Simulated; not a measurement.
# Ba2Si2Cd2Fe2SnTi, a composed functional: a self-consistent calculation at fixed positions

Program: an electronic-structure code (development build), plane waves with its own PAW datasets. The cell is a stack of two films. It was generated, and needn't be a real material.

## Input

Lengths are in Å, energies in eV and positions fractional. Keys for the starting density, mixing and convergence are left out.

```yaml
crystal:
  lattice:
    - [4.561633, -0.002121, 0.134634]
    - [2.278978, 4.018331, 0.044605]
    - [0.45203, -0.088051, 15.154474]
  atoms:
    - { symbol: Ba, position: [0.689503, 0.289483, 0.650425] }
    - { symbol: Ba, position: [0.714657, 0.305854, 0.262011] }
    - { symbol: Si, position: [0.071787, 0.642192, 0.090021] }
    - { symbol: Si, position: [0.423665, 0.899909, 0.453413] }
    - { symbol: Cd, position: [0.065812, 0.572625, 0.438235] }
    - { symbol: Cd, position: [0.430715, 0.946812, 0.08428] }
    - { symbol: Fe, position: [0.407213, 0.486993, 0.845139] }
    - { symbol: Fe, position: [0.174721, 0.155246, 0.956426] }
    - { symbol: Sn, position: [0.155759, 0.165786, 0.788861] }
    - { symbol: Ti, position: [0.777412, 0.818812, 0.908868] }
kpoints:
  mp_grid: { grid: [5, 5, 2], shift: [0.0, 0.5, 0.0] }
magnetization:
  spin_polarized: false
scf:
  occupations: { method: methfessel_paxton, width: 0.2465 }
  lower_state_search: "off"
hamiltonian:
  pseudopotentials: { kind: paw }
  xc: { exchange: pbe, correlation: lda }
basis:
  ecutwfc: 420
```

## Result

- Free energy: -47563.9321 eV per cell, -4756.3932 eV per atom (its zero depends on the PAW datasets)
- Energy extrapolated to zero smearing: -47563.9330 eV per cell
- Valence electrons: 126
- k-points at the start of the run: 26
- Spin: not polarised

Electrons near each atom are the smooth valence density's integral over a sphere (radii in Å: Ba 1.40, Si 1.40, Cd 1.40, Fe 1.40, Sn 1.40, Ti 1.40). The spheres may overlap, only waves up to 11 Å⁻¹ are summed, and the values aren't ionic charges.

| Atom | Electrons |
|---|---|
| Ba 1 | 7.43 |
| Ba 2 | 7.34 |
| Si 3 | 3.14 |
| Si 4 | 3.10 |
| Cd 5 | 18.84 |
| Cd 6 | 19.08 |
| Fe 7 | 15.54 |
| Fe 8 | 15.75 |
| Sn 9 | 12.52 |
| Ti 10 | 10.73 |

Long-wave Fourier components of the smooth valence density, as its integral over the cell times exp(-iG·r), in electrons:

| h k l | d, Å | Re | Im |
|---|---|---|---|
| 0 0 1 | 15.134 | 29.3 | 14.6 |
| 0 0 2 | 7.567 | 16.8 | 27.0 |
| 0 0 3 | 5.045 | -14.8 | -14.8 |
| 0 1 0 | 4.019 | 1.17 | -7.78 |
| 1 0 0 | 3.964 | -0.94 | -23.7 |
| 1 1 0 | 3.963 | -20.2 | -6.22 |
| 0 1 -1 | 3.896 | 14.3 | -1.82 |
| 1 0 1 | 3.890 | -11.7 | -13.2 |
| 1 1 1 | 3.877 | -9.68 | -14.0 |
| 0 1 1 | 3.874 | 41.4 | -8.08 |
| 1 1 -1 | 3.791 | -11.1 | -29.4 |
| 0 0 4 | 3.784 | -11.1 | 5.14 |
| 1 0 -1 | 3.782 | -25.9 | -12.3 |
| 1 0 2 | 3.597 | 19.0 | 6.88 |

This state isn't known to be the ground state.
